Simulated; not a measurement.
# Cu2MgC6N6, r2SCAN: a self-consistent calculation at fixed positions

Program: an electronic-structure code (development build), plane waves with its own PAW datasets. The cell is a known structure type with other elements put in, at an estimated volume. It was generated, and needn't be a real material.

## Input

Lengths are in Å, energies in eV and positions fractional. Keys for the starting density, mixing and convergence are left out.

```yaml
crystal:
  lattice:
    - [0.0, 5.08781, 5.08781]
    - [5.08781, 0.0, 5.08781]
    - [5.08781, 5.08781, 0.0]
  atoms:
    - { symbol: Cu, position: [0.5, 0.5, 0.5] }
    - { symbol: Cu, position: [0.25, 0.25, 0.25] }
    - { symbol: Mg, position: [0.0, 0.0, 0.0] }
    - { symbol: C, position: [0.81, 0.19, 0.19] }
    - { symbol: C, position: [0.81, 0.19, 0.81] }
    - { symbol: C, position: [0.19, 0.81, 0.81] }
    - { symbol: C, position: [0.19, 0.81, 0.19] }
    - { symbol: C, position: [0.81, 0.81, 0.19] }
    - { symbol: C, position: [0.19, 0.19, 0.81] }
    - { symbol: "N", position: [0.69, 0.31, 0.31] }
    - { symbol: "N", position: [0.69, 0.31, 0.69] }
    - { symbol: "N", position: [0.31, 0.69, 0.69] }
    - { symbol: "N", position: [0.31, 0.69, 0.31] }
    - { symbol: "N", position: [0.69, 0.69, 0.31] }
    - { symbol: "N", position: [0.31, 0.31, 0.69] }
kpoints:
  mp_grid: { grid: [3, 3, 3], shift: [0.0, 0.0, 0.0] }
magnetization:
  spin_polarized: false
scf:
  occupations: { method: fermi_dirac }
  lower_state_search: "off"
hamiltonian:
  pseudopotentials: { kind: paw }
  xc: r2scan
total_charge: -1
basis:
  ecutwfc: 500
```

## Result

- Free energy: -18990.4000 eV per cell, -1266.0267 eV per atom (its zero depends on the PAW datasets)
- Energy extrapolated to zero smearing: -18990.2556 eV per cell
- Valence electrons: 103
- k-points at the start of the run: 4
- Spin: not polarised

Electrons near each atom are the smooth valence density's integral over a sphere (radii in Å: Cu 1.40, Mg 1.40, C 1.06, N 1.02). The spheres may overlap, only waves up to 11 Å⁻¹ are summed, and the values aren't ionic charges.

| Atom | Electrons |
|---|---|
| Cu 1 | 19.81 |
| Cu 2 | 17.75 |
| Mg 3 | 11.09 |
| C 4 | 4.42 |
| C 5 | 4.42 |
| C 6 | 4.42 |
| C 7 | 4.42 |
| C 8 | 4.42 |
| C 9 | 4.42 |
| N 10 | 5.25 |
| N 11 | 5.25 |
| N 12 | 5.25 |
| N 13 | 5.25 |
| N 14 | 5.25 |
| N 15 | 5.25 |

Long-wave Fourier components of the smooth valence density, as its integral over the cell times exp(-iG·r), in electrons:

| h k l | d, Å | Re | Im |
|---|---|---|---|
| 0 0 1 | 5.875 | -10.8 | -17.3 |
| 0 1 0 | 5.875 | -10.8 | -17.3 |
| 1 0 0 | 5.875 | -10.8 | -17.3 |
| 1 1 1 | 5.875 | -10.8 | 17.3 |
| 0 1 1 | 5.088 | 28.3 | 0.00 |
| 1 0 1 | 5.088 | 28.3 | 0.00 |
| 1 1 0 | 5.088 | 28.3 | 0.00 |
| 0 1 -1 | 3.598 | 33.0 | 0.00 |
| 1 0 -1 | 3.598 | 33.0 | 0.00 |
| 1 1 2 | 3.598 | 33.0 | 0.00 |
| 1 2 1 | 3.598 | 33.0 | 0.00 |
| 1 -1 0 | 3.598 | 33.0 | 0.00 |
| 2 1 1 | 3.598 | 33.0 | 0.00 |
| 0 1 2 | 3.068 | -6.79 | 14.8 |

This state isn't known to be the ground state.
